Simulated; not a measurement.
# Ge4Al4Nd2, PBE +U: a self-consistent calculation at fixed positions

Program: an electronic-structure code (development build), plane waves with its own PAW datasets. The cell matches entry 1537017 of the Crystallography Open Database, at 0.968 times its volume per atom.

## Input

Lengths are in Å, energies in eV and positions fractional. Keys for the starting density, mixing and convergence are left out.

```yaml
crystal:
  lattice:
    - [2.11127647, 3.6568357, 0.0]
    - [-2.11127647, 3.6568357, 6.7576673]
    - [4.22255295, 0.0, 6.7576673]
  atoms:
    - { symbol: Ge, position: [0.367275, 0.299425, 0.966025] }
    - { symbol: Ge, position: [0.867275, 0.799425, 0.466025] }
    - { symbol: Ge, position: [0.132725, 0.200575, 0.533975] }
    - { symbol: Ge, position: [0.632725, 0.700575, 0.033975] }
    - { symbol: Al, position: [0.17885, 0.48785, 0.15445] }
    - { symbol: Al, position: [0.67885, 0.98785, 0.65445] }
    - { symbol: Al, position: [0.32115, 0.01215, 0.34555] }
    - { symbol: Al, position: [0.82115, 0.51215, 0.84555] }
    - { symbol: Nd, position: [0.0, 0.0, 0.0], spin: 3.0 }
    - { symbol: Nd, position: [0.5, 0.5, 0.5], spin: 3.0 }
kpoints:
  mp_grid: { grid: [5, 3, 3], shift: [0.0, 0.0, 0.0] }
magnetization:
  spin_polarized: true
scf:
  occupations: { method: fermi_dirac, width: 0.0648 }
hamiltonian:
  pseudopotentials: { kind: paw }
  xc: pbe
  hubbard:
    projectors: all-electron-ortho-atomic
    sites: [{ species: Nd, l: f, u_eff: 6.67 }]
basis:
  ecutwfc: 420
```

## Result

- Free energy: -33994.7290 eV per cell, -3399.4729 eV per atom (its zero depends on the PAW datasets)
- Energy extrapolated to zero smearing: -33994.7057 eV per cell
- Valence electrons: 96
- k-points at the start of the run: 23 (the crystal's symmetry wasn't imposed)
- Spin: collinear
- Total spin moment of the cell: about 6.3 μB

Electrons near each atom are the smooth valence density's integral over a sphere (radii in Å: Ge 1.40, Al 1.40, Nd 1.40). The spheres may overlap, only waves up to 11 Å⁻¹ are summed, and the values aren't ionic charges. The spin moments are the program's own, from other spheres that don't overlap.

| Atom | Electrons | Spin moment, μB |
|---|---|---|
| Ge 1 | 13.28 | -0.01 |
| Ge 2 | 13.28 | -0.01 |
| Ge 3 | 13.28 | -0.01 |
| Ge 4 | 13.28 | -0.01 |
| Al 5 | 2.24 | 0.00 |
| Al 6 | 2.24 | 0.00 |
| Al 7 | 2.24 | 0.00 |
| Al 8 | 2.24 | 0.00 |
| Nd 9 | 11.51 | 3.04 |
| Nd 10 | 11.51 | 3.04 |

Long-wave Fourier components of the smooth valence density, as its integral over the cell times exp(-iG·r), in electrons:

| h k l | d, Å | Re | Im |
|---|---|---|---|
| 0 1 1 | 6.758 | 13.0 | 0.00 |
| 0 1 -1 | 3.657 | -7.37 | 0.00 |
| 1 0 1 | 3.657 | -7.33 | 0.00 |
| 1 1 0 | 3.657 | -7.33 | 0.00 |
| 0 2 2 | 3.379 | -26.5 | 0.00 |
| 0 0 2 | 3.216 | 50.0 | 0.00 |
| 1 1 2 | 3.216 | -16.3 | 0.00 |
| 0 2 0 | 3.216 | -16.3 | 0.00 |
| 1 -1 0 | 3.216 | 50.0 | 0.00 |
| 1 0 -1 | 3.216 | -16.3 | 0.00 |
| 1 2 1 | 3.216 | 50.0 | 0.00 |
| 0 1 3 | 2.482 | 21.3 | 0.00 |
| 1 2 3 | 2.482 | 32.1 | 0.00 |
| 0 3 1 | 2.482 | 32.1 | 0.00 |

This state isn't known to be the ground state. An open f shell has many self-consistent states, and a run often ends in a higher one.
